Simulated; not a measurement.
# MoCl6K2, PBE: a self-consistent calculation at fixed positions

Program: an electronic-structure code (development build), plane waves with its own PAW datasets. The cell is strained, with displaced atoms. It was generated, and needn't be a real material.

## Input

Lengths are in Å, energies in eV and positions fractional. Keys for the starting density, mixing and convergence are left out.

```yaml
crystal:
  lattice:
    - [0.032404, 4.950848, 5.270236]
    - [5.041261, 0.185889, 5.116751]
    - [5.211476, 4.967577, 0.015675]
  atoms:
    - { symbol: Mo, position: [0.018446, 0.985106, 0.974222] }
    - { symbol: Cl, position: [0.763859, 0.223596, 0.231616] }
    - { symbol: Cl, position: [0.222039, 0.760936, 0.240489] }
    - { symbol: Cl, position: [0.240181, 0.762088, 0.761416] }
    - { symbol: Cl, position: [0.779469, 0.217738, 0.775198] }
    - { symbol: Cl, position: [0.227492, 0.234456, 0.748061] }
    - { symbol: Cl, position: [0.750458, 0.794994, 0.223178] }
    - { symbol: K, position: [0.26789, 0.23991, 0.241021] }
    - { symbol: K, position: [0.766247, 0.748585, 0.733543] }
kpoints:
  mp_grid: { grid: [3, 3, 3], shift: [0.0, 0.0, 0.0] }
magnetization:
  spin_polarized: false
scf:
  occupations: { method: fermi_dirac, width: 0.0725 }
  lower_state_search: "off"
hamiltonian:
  pseudopotentials: { kind: paw }
  xc: pbe
basis:
  ecutwfc: 420
```

## Result

- Free energy: -14520.0357 eV per cell, -1613.3373 eV per atom (its zero depends on the PAW datasets)
- Energy extrapolated to zero smearing: -14519.9339 eV per cell
- Valence electrons: 74
- k-points at the start of the run: 14
- Spin: not polarised

Electrons near each atom are the smooth valence density's integral over a sphere (radii in Å: Mo 1.40, Cl 1.28, K 1.40). The spheres may overlap, only waves up to 11 Å⁻¹ are summed, and the values aren't ionic charges.

| Atom | Electrons |
|---|---|
| Mo 1 | 12.95 |
| Cl 2 | 6.22 |
| Cl 3 | 6.27 |
| Cl 4 | 6.31 |
| Cl 5 | 6.39 |
| Cl 6 | 6.25 |
| Cl 7 | 6.25 |
| K 8 | 7.78 |
| K 9 | 7.78 |

Long-wave Fourier components of the smooth valence density, as its integral over the cell times exp(-iG·r), in electrons:

| h k l | d, Å | Re | Im |
|---|---|---|---|
| 1 1 1 | 5.925 | 17.2 | 1.74 |
| 0 0 1 | 5.892 | 14.4 | 1.70 |
| 1 0 0 | 5.862 | 15.2 | -1.20 |
| 0 1 0 | 5.632 | 16.9 | 0.99 |
| 1 1 0 | 5.182 | 8.55 | 2.06 |
| 0 1 1 | 5.106 | 8.09 | 0.62 |
| 1 0 1 | 4.861 | 8.39 | 3.28 |
| 1 0 -1 | 3.688 | 11.4 | -3.85 |
| 2 1 1 | 3.608 | 12.6 | -1.80 |
| 1 1 2 | 3.595 | 11.7 | 4.73 |
| 1 2 1 | 3.587 | 12.3 | 2.65 |
| 0 1 -1 | 3.486 | 12.3 | -0.38 |
| 1 -1 0 | 3.450 | 11.7 | -1.06 |
| 2 1 0 | 3.144 | 7.13 | -1.09 |

This state isn't known to be the ground state.
